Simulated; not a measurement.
# RbO8S2Hg, a composed functional: a self-consistent calculation at fixed positions

Program: an electronic-structure code (development build), plane waves with its own PAW datasets. The cell is a known structure type with other elements put in, at an estimated volume. It was generated, and needn't be a real material.

## Input

Lengths are in Å, energies in eV and positions fractional. Keys for the starting density, mixing and convergence are left out.

```yaml
crystal:
  lattice:
    - [4.363004, 0.0, 0.0]
    - [1.452797, 4.91399, 0.0]
    - [0.24927, 2.177938, 8.890028]
  atoms:
    - { symbol: Rb, position: [0.0, 0.5, 0.0] }
    - { symbol: O, position: [0.3162, 0.9632, 0.8587] }
    - { symbol: O, position: [0.6838, 0.0368, 0.1413] }
    - { symbol: O, position: [0.2174, 0.2384, 0.5861] }
    - { symbol: O, position: [0.7826, 0.7616, 0.4139] }
    - { symbol: O, position: [0.5269, 0.3747, 0.7554] }
    - { symbol: O, position: [0.4731, 0.6253, 0.2446] }
    - { symbol: S, position: [0.45, 0.1259, 0.7308] }
    - { symbol: S, position: [0.55, 0.8741, 0.2692] }
    - { symbol: O, position: [0.2464, 0.0916, 0.3104] }
    - { symbol: O, position: [0.7536, 0.9084, 0.6896] }
    - { symbol: Hg, position: [0.0, 0.0, 0.5] }
kpoints:
  mp_grid: { grid: [4, 4, 2], shift: [0.0, 0.5, 0.0] }
magnetization:
  spin_polarized: false
scf:
  occupations: { method: fermi_dirac }
  lower_state_search: "off"
hamiltonian:
  pseudopotentials: { kind: paw }
  xc:
    exchange: { pbe: { weight: 1.0, kappa: 1.075, mu: 0.2577 } }
    correlation: lyp
total_charge: 2
basis:
  ecutwfc: 420
```

## Result

- Free energy: -23565.4938 eV per cell, -1963.7911 eV per atom (its zero depends on the PAW datasets)
- Energy extrapolated to zero smearing: -23565.3777 eV per cell
- Valence electrons: 87
- k-points at the start of the run: 16
- Spin: not polarised

Electrons near each atom are the smooth valence density's integral over a sphere (radii in Å: Rb 1.40, O 0.95, S 1.32, Hg 1.40). The spheres may overlap, only waves up to 11 Å⁻¹ are summed, and the values aren't ionic charges.

| Atom | Electrons |
|---|---|
| Rb 1 | 7.39 |
| O 2 | 5.76 |
| O 3 | 5.76 |
| O 4 | 5.74 |
| O 5 | 5.74 |
| O 6 | 5.76 |
| O 7 | 5.76 |
| S 8 | 9.16 |
| S 9 | 9.16 |
| O 10 | 5.74 |
| O 11 | 5.74 |
| Hg 12 | 18.64 |

Long-wave Fourier components of the smooth valence density, as its integral over the cell times exp(-iG·r), in electrons:

| h k l | d, Å | Re | Im |
|---|---|---|---|
| 0 0 1 | 8.890 | -18.2 | 0.00 |
| 0 1 0 | 4.773 | 27.4 | 0.00 |
| 0 1 1 | 4.697 | -9.34 | 0.00 |
| 0 0 2 | 4.445 | -0.69 | 0.00 |
| 1 0 0 | 4.180 | 2.47 | 0.00 |
| 1 0 -1 | 3.846 | -16.1 | 0.00 |
| 0 1 -1 | 3.841 | -27.9 | 0.00 |
| 0 1 2 | 3.725 | -3.51 | 0.00 |
| 1 0 1 | 3.722 | -9.91 | 0.00 |
| 1 1 0 | 3.713 | -4.76 | 0.00 |
| 1 1 1 | 3.621 | -16.5 | 0.00 |
| 1 1 -1 | 3.260 | -2.01 | 0.00 |
| 1 0 -2 | 3.112 | 25.5 | 0.00 |
| 1 1 2 | 3.082 | 16.3 | 0.00 |

This state isn't known to be the ground state.
